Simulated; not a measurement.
# Li2Be2B2O6, a composed functional: a self-consistent calculation at fixed positions

Program: an electronic-structure code (development build), plane waves with its own PAW datasets. The cell is strained, with displaced atoms. It was generated, and needn't be a real material.

## Input

Lengths are in Å, energies in eV and positions fractional. Keys for the starting density, mixing and convergence are left out.

```yaml
crystal:
  lattice:
    - [4.525199, -0.072426, 0.168609]
    - [2.156739, 4.053613, 0.170758]
    - [1.954304, 1.575576, 5.628551]
  atoms:
    - { symbol: Li, position: [0.736553, 0.156766, 0.163485] }
    - { symbol: Li, position: [0.242582, 0.885268, 0.835226] }
    - { symbol: Be, position: [0.369014, 0.728777, 0.339077] }
    - { symbol: Be, position: [0.633527, 0.255065, 0.664056] }
    - { symbol: B, position: [0.08696, 0.369823, 0.269909] }
    - { symbol: B, position: [0.92926, 0.607758, 0.747602] }
    - { symbol: O, position: [0.138661, 0.641651, 0.214285] }
    - { symbol: O, position: [0.860334, 0.304127, 0.814644] }
    - { symbol: O, position: [0.333631, 0.11258, 0.247693] }
    - { symbol: O, position: [0.667531, 0.89451, 0.764647] }
    - { symbol: O, position: [0.294501, 0.529323, 0.665379] }
    - { symbol: O, position: [0.752924, 0.460458, 0.338699] }
kpoints:
  mp_grid: { grid: [5, 5, 3], shift: [0.0, 0.0, 0.5] }
magnetization:
  spin_polarized: false
scf:
  occupations: { method: fermi_dirac }
  lower_state_search: "off"
hamiltonian:
  pseudopotentials: { kind: paw }
  xc:
    exchange: { pbe: { weight: 1.0, kappa: 0.515, mu: 0.2532 } }
    correlation: pbe
basis:
  ecutwfc: 420
```

## Result

- Free energy: -4325.9286 eV per cell, -360.4940 eV per atom (its zero depends on the PAW datasets)
- Energy extrapolated to zero smearing: -4325.9286 eV per cell
- Valence electrons: 52
- k-points at the start of the run: 38
- Spin: not polarised

Electrons near each atom are the smooth valence density's integral over a sphere (radii in Å: Li 1.40, Be 1.31, B 1.15, O 0.95). The spheres may overlap, only waves up to 11 Å⁻¹ are summed, and the values aren't ionic charges.

| Atom | Electrons |
|---|---|
| Li 1 | 3.69 |
| Li 2 | 3.65 |
| Be 3 | 4.07 |
| Be 4 | 5.09 |
| B 5 | 6.94 |
| B 6 | 5.01 |
| O 7 | 6.04 |
| O 8 | 5.89 |
| O 9 | 6.12 |
| O 10 | 6.03 |
| O 11 | 5.95 |
| O 12 | 6.03 |

Long-wave Fourier components of the smooth valence density, as its integral over the cell times exp(-iG·r), in electrons:

| h k l | d, Å | Re | Im |
|---|---|---|---|
| 0 0 1 | 5.515 | -0.81 | -0.29 |
| 1 0 0 | 3.951 | 1.73 | 0.09 |
| 0 1 0 | 3.901 | -6.77 | -1.96 |
| 1 1 1 | 3.808 | -1.79 | 2.19 |
| 0 1 1 | 3.760 | 2.41 | 1.22 |
| 1 0 1 | 3.562 | -3.74 | -0.27 |
| 1 1 0 | 3.490 | -1.05 | 0.25 |
| 1 0 -1 | 2.948 | 7.63 | 1.85 |
| 1 1 2 | 2.867 | 19.4 | -1.93 |
| 0 1 -1 | 2.812 | 8.02 | -2.22 |
| 0 0 2 | 2.757 | -23.6 | 2.25 |
| 0 1 2 | 2.658 | 3.61 | 1.04 |
| 1 0 2 | 2.505 | -8.62 | 2.75 |
| 1 1 -1 | 2.493 | 1.38 | -2.06 |

This state isn't known to be the ground state.
